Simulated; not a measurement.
# Ag2Al2O4, a composed functional: a self-consistent calculation at fixed positions

Program: an electronic-structure code (development build), plane waves with its own PAW datasets. The cell is strained, with displaced atoms. It was generated, and needn't be a real material. It carries a charge of +1 e.

## Input

Lengths are in Å, energies in eV and positions fractional. Keys for the starting density, mixing and convergence are left out.

```yaml
crystal:
  lattice:
    - [2.901418, -0.03297, -0.002449]
    - [-1.479262, 2.50727, 0.009721]
    - [-0.009621, 0.03855, 10.965704]
  atoms:
    - { symbol: Ag, position: [0.325932, 0.650506, 0.243776] }
    - { symbol: Ag, position: [0.663093, 0.312134, 0.747502] }
    - { symbol: Al, position: [0.025105, 0.03291, 0.998794] }
    - { symbol: Al, position: [0.993574, 0.003421, 0.504478] }
    - { symbol: O, position: [0.334169, 0.663814, 0.08029] }
    - { symbol: O, position: [0.653777, 0.348891, 0.56857] }
    - { symbol: O, position: [0.345135, 0.683135, 0.422619] }
    - { symbol: O, position: [0.681248, 0.353433, 0.92717] }
kpoints:
  mp_grid: { grid: [7, 7, 2], shift: [0.0, 0.5, 0.0] }
magnetization:
  spin_polarized: false
scf:
  occupations: { method: fermi_dirac, width: 0.045 }
  lower_state_search: "off"
hamiltonian:
  pseudopotentials: { kind: paw }
  xc: { exchange: { b88: 0.51, slater: 0.49 }, correlation: vwn5 }
total_charge: 1
basis:
  ecutwfc: 420
```

## Result

- Free energy: -18473.5165 eV per cell, -2309.1896 eV per atom (its zero depends on the PAW datasets)
- Energy extrapolated to zero smearing: -18473.5091 eV per cell
- Valence electrons: 67
- k-points at the start of the run: 50
- Spin: not polarised

Electrons near each atom are the smooth valence density's integral over a sphere (radii in Å: Ag 1.40, Al 1.40, O 0.95). The spheres may overlap, only waves up to 11 Å⁻¹ are summed, and the values aren't ionic charges.

| Atom | Electrons |
|---|---|
| Ag 1 | 18.62 |
| Ag 2 | 18.35 |
| Al 3 | 4.32 |
| Al 4 | 4.54 |
| O 5 | 5.97 |
| O 6 | 5.95 |
| O 7 | 5.87 |
| O 8 | 5.91 |

Long-wave Fourier components of the smooth valence density, as the integral over the cell of the density times exp(-iG·r), in electrons:

| h k l | d, Å | Re | Im |
|---|---|---|---|
| 0 0 1 | 10.966 | 0.30 | -0.43 |
| 0 0 2 | 5.483 | -16.4 | -1.76 |
| 0 0 3 | 3.655 | -1.64 | -0.32 |
| 0 0 4 | 2.741 | 19.1 | 2.61 |
| 1 -1 0 | 2.532 | -18.2 | 0.53 |
| 0 1 0 | 2.490 | -18.3 | -0.68 |
| 1 0 0 | 2.482 | -18.2 | -0.17 |
| 1 -1 -1 | 2.470 | -24.6 | 1.84 |
| 1 -1 1 | 2.464 | 23.8 | -0.19 |
| 0 1 1 | 2.432 | 23.4 | 2.18 |
| 0 1 -1 | 2.425 | -24.5 | -1.51 |
| 1 0 1 | 2.422 | -23.4 | -0.71 |
| 1 0 -1 | 2.420 | 24.7 | -0.06 |
| 1 -1 -2 | 2.303 | 6.05 | -1.58 |

This state isn't known to be the ground state.
